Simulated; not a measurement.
# RbS, r2SCAN: a self-consistent calculation at fixed positions

Program: an electronic-structure code (development build), plane waves with its own PAW datasets. The cell is a known structure type with other elements put in, then strained and with its atoms displaced. It was generated, and needn't be a real material.

## Input

Lengths are in Å, energies in eV and positions fractional. Keys for the starting density, mixing and convergence are left out.

```yaml
crystal:
  lattice:
    - [-0.003067, 3.125139, 3.09537]
    - [3.101028, -0.006187, 3.09849]
    - [3.12891, 3.15614, -0.034069]
  atoms:
    - { symbol: Rb, position: [0.011178, 0.981333, 0.93188] }
    - { symbol: S, position: [0.464413, 0.584181, 0.550012] }
kpoints:
  mp_grid: { grid: [5, 5, 5], shift: [0.5, 0.5, 0.5] }
magnetization:
  spin_polarized: false
scf:
  occupations: { method: fermi_dirac, width: 0.0483 }
  lower_state_search: "off"
hamiltonian:
  pseudopotentials: { kind: paw }
  xc: r2scan
basis:
  ecutwfc: 500
```

## Result

- Free energy: -4183.3752 eV per cell, -2091.6876 eV per atom (its zero depends on the PAW datasets)
- Energy extrapolated to zero smearing: -4183.3589 eV per cell
- Valence electrons: 15
- k-points at the start of the run: 63
- Spin: not polarised

Electrons near each atom are the smooth valence density's integral over a sphere (radii in Å: Rb 1.40, S 1.32). The spheres may overlap, only waves up to 11 Å⁻¹ are summed, and the values aren't ionic charges.

| Atom | Electrons |
|---|---|
| Rb 1 | 7.60 |
| S 2 | 5.20 |

Long-wave Fourier components of the smooth valence density, as the integral over the cell of the density times exp(-iG·r), in electrons:

| h k l | d, Å | Re | Im |
|---|---|---|---|
| 0 0 1 | 3.644 | 1.37 | 3.23 |
| 0 1 0 | 3.601 | 2.09 | 2.35 |
| 1 0 0 | 3.596 | 1.71 | -1.14 |
| 1 1 1 | 3.591 | 1.76 | 4.32 |
| 1 0 1 | 3.143 | 6.91 | 1.29 |
| 0 1 1 | 3.116 | 5.71 | -0.03 |
| 1 1 0 | 3.114 | 6.96 | -0.62 |
| 0 1 -1 | 2.225 | 3.42 | -0.98 |
| 1 1 2 | 2.222 | 2.22 | 0.91 |
| 1 0 -1 | 2.214 | 3.19 | -0.51 |
| 1 -1 0 | 2.204 | 3.25 | 0.41 |
| 2 1 1 | 2.199 | 3.16 | 0.53 |
| 1 2 1 | 2.192 | 2.42 | 0.24 |
| 1 0 2 | 1.905 | 0.65 | 1.32 |

This state isn't known to be the ground state.
